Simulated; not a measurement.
# NiNa3N, PBE: a self-consistent calculation at fixed positions

Program: an electronic-structure code (development build), plane waves with its own PAW datasets. The cell is a known structure type with other elements put in, then strained and with its atoms displaced. It was generated, and needn't be a real material.

## Input

Lengths are in Å, energies in eV and positions fractional. Keys for the starting density, mixing and convergence are left out.

```yaml
crystal:
  lattice:
    - [4.478485, 0.08007, 0.057483]
    - [0.08007, 4.588259, 0.043076]
    - [0.057483, 0.043076, 4.374644]
  atoms:
    - { symbol: Ni, position: [0.994682, 0.006556, 0.014951] }
    - { symbol: Na, position: [0.006997, 0.511197, 0.487376] }
    - { symbol: Na, position: [0.497286, 0.998941, 0.508205] }
    - { symbol: Na, position: [0.510236, 0.513699, 0.005349] }
    - { symbol: "N", position: [0.490895, 0.512372, 0.482844] }
kpoints:
  mp_grid: { grid: [4, 4, 4], shift: [0.0, 0.0, 0.5] }
magnetization:
  spin_polarized: false
scf:
  occupations: { method: methfessel_paxton, width: 0.0848 }
  lower_state_search: "off"
hamiltonian:
  pseudopotentials: { kind: paw }
  xc: pbe
basis:
  ecutwfc: 420
```

## Result

- Free energy: -10678.6155 eV per cell, -2135.7231 eV per atom (its zero depends on the PAW datasets)
- Energy extrapolated to zero smearing: -10678.6152 eV per cell
- Valence electrons: 50
- k-points at the start of the run: 32
- Spin: not polarised

Electrons near each atom are the smooth valence density's integral over a sphere (radii in Å: Ni 1.38, Na 1.40, N 1.02). The spheres may overlap, only waves up to 11 Å⁻¹ are summed, and the values aren't ionic charges.

| Atom | Electrons |
|---|---|
| Ni 1 | 17.05 |
| Na 2 | 8.57 |
| Na 3 | 8.50 |
| Na 4 | 8.63 |
| N 5 | 4.57 |

Long-wave Fourier components of the smooth valence density, as its integral over the cell times exp(-iG·r), in electrons:

| h k l | d, Å | Re | Im |
|---|---|---|---|
| 0 1 0 | 4.585 | 3.70 | 0.95 |
| 1 0 0 | 4.475 | 3.65 | 0.30 |
| 0 0 1 | 4.373 | 3.61 | -2.42 |
| 1 1 0 | 3.260 | 11.0 | -0.59 |
| 0 1 1 | 3.194 | 10.8 | -0.59 |
| 1 0 1 | 3.168 | 10.8 | -0.06 |
| 1 -1 0 | 3.148 | 10.7 | 1.43 |
| 0 1 -1 | 3.136 | 10.6 | -0.98 |
| 1 0 -1 | 3.089 | 10.6 | 3.07 |
| 1 1 1 | 2.655 | 28.6 | -3.10 |
| 1 1 -1 | 2.575 | 28.1 | 0.01 |
| 1 -1 1 | 2.561 | 28.3 | -0.61 |
| 1 -1 -1 | 2.549 | 28.0 | 2.42 |
| 0 2 0 | 2.293 | 31.5 | -3.10 |

This state isn't known to be the ground state.
